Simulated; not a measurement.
# O7Be3Br, r2SCAN: a self-consistent calculation at fixed positions

Program: an electronic-structure code (development build), plane waves with its own PAW datasets. The cell is a crystal's, with a point defect. It was generated, and needn't be a real material.

## Input

Lengths are in Å, energies in eV and positions fractional. Keys for the starting density, mixing and convergence are left out.

```yaml
crystal:
  lattice:
    - [0.022203, 3.741268, 3.729207]
    - [3.764281, 0.019294, 3.732117]
    - [3.770637, 3.750533, 0.012938]
  atoms:
    - { symbol: O, position: [0.750551, 0.744436, 0.749897] }
    - { symbol: O, position: [0.739809, 0.253892, 0.251937] }
    - { symbol: O, position: [0.728952, 0.268271, 0.751097] }
    - { symbol: O, position: [0.260174, 0.735192, 0.742378] }
    - { symbol: O, position: [0.249731, 0.75102, 0.254024] }
    - { symbol: O, position: [0.740717, 0.741608, 0.256883] }
    - { symbol: O, position: [0.248024, 0.254964, 0.742306] }
    - { symbol: Be, position: [0.627051, 0.624736, 0.621485] }
    - { symbol: Be, position: [0.619449, 0.621536, 0.117725] }
    - { symbol: Be, position: [0.630829, 0.110892, 0.629623] }
    - { symbol: Br, position: [0.993322, 0.001704, 0.999733] }
kpoints:
  mp_grid: { grid: [4, 4, 4], shift: [0.0, 0.0, 0.0] }
magnetization:
  spin_polarized: false
scf:
  occupations: { method: fermi_dirac }
  lower_state_search: "off"
hamiltonian:
  pseudopotentials: { kind: paw }
  xc: r2scan
basis:
  ecutwfc: 500
```

## Result

- Free energy: -7045.2559 eV per cell, -640.4778 eV per atom (its zero depends on the PAW datasets)
- Energy extrapolated to zero smearing: -7045.1469 eV per cell
- Valence electrons: 55
- k-points at the start of the run: 36
- Spin: not polarised

Electrons near each atom are the smooth valence density's integral over a sphere (radii in Å: O 0.95, Be 1.31, Br 1.40). The spheres may overlap, only waves up to 11 Å⁻¹ are summed, and the values aren't ionic charges.

| Atom | Electrons |
|---|---|
| O 1 | 5.83 |
| O 2 | 5.80 |
| O 3 | 5.80 |
| O 4 | 5.57 |
| O 5 | 5.60 |
| O 6 | 5.79 |
| O 7 | 5.59 |
| Be 8 | 5.32 |
| Be 9 | 4.89 |
| Be 10 | 4.59 |
| Br 11 | 7.15 |

Long-wave Fourier components of the smooth valence density, as its integral over the cell times exp(-iG·r), in electrons:

| h k l | d, Å | Re | Im |
|---|---|---|---|
| 1 1 1 | 4.338 | 2.90 | -5.91 |
| 0 0 1 | 4.318 | 2.44 | 5.98 |
| 0 1 0 | 4.309 | 1.51 | 5.97 |
| 1 0 0 | 4.304 | 0.39 | 7.45 |
| 0 1 1 | 3.756 | 8.02 | -0.58 |
| 1 0 1 | 3.736 | 7.95 | -0.60 |
| 1 1 0 | 3.724 | 8.05 | -0.93 |
| 1 1 2 | 2.659 | -2.65 | 0.19 |
| 1 2 1 | 2.650 | -2.58 | -1.45 |
| 2 1 1 | 2.641 | -1.93 | -0.45 |
| 1 0 -1 | 2.639 | -1.92 | 0.57 |
| 1 -1 0 | 2.639 | -1.78 | -0.61 |
| 0 1 -1 | 2.634 | -2.57 | 0.50 |
| 1 2 2 | 2.270 | 2.43 | 3.52 |

This state isn't known to be the ground state.
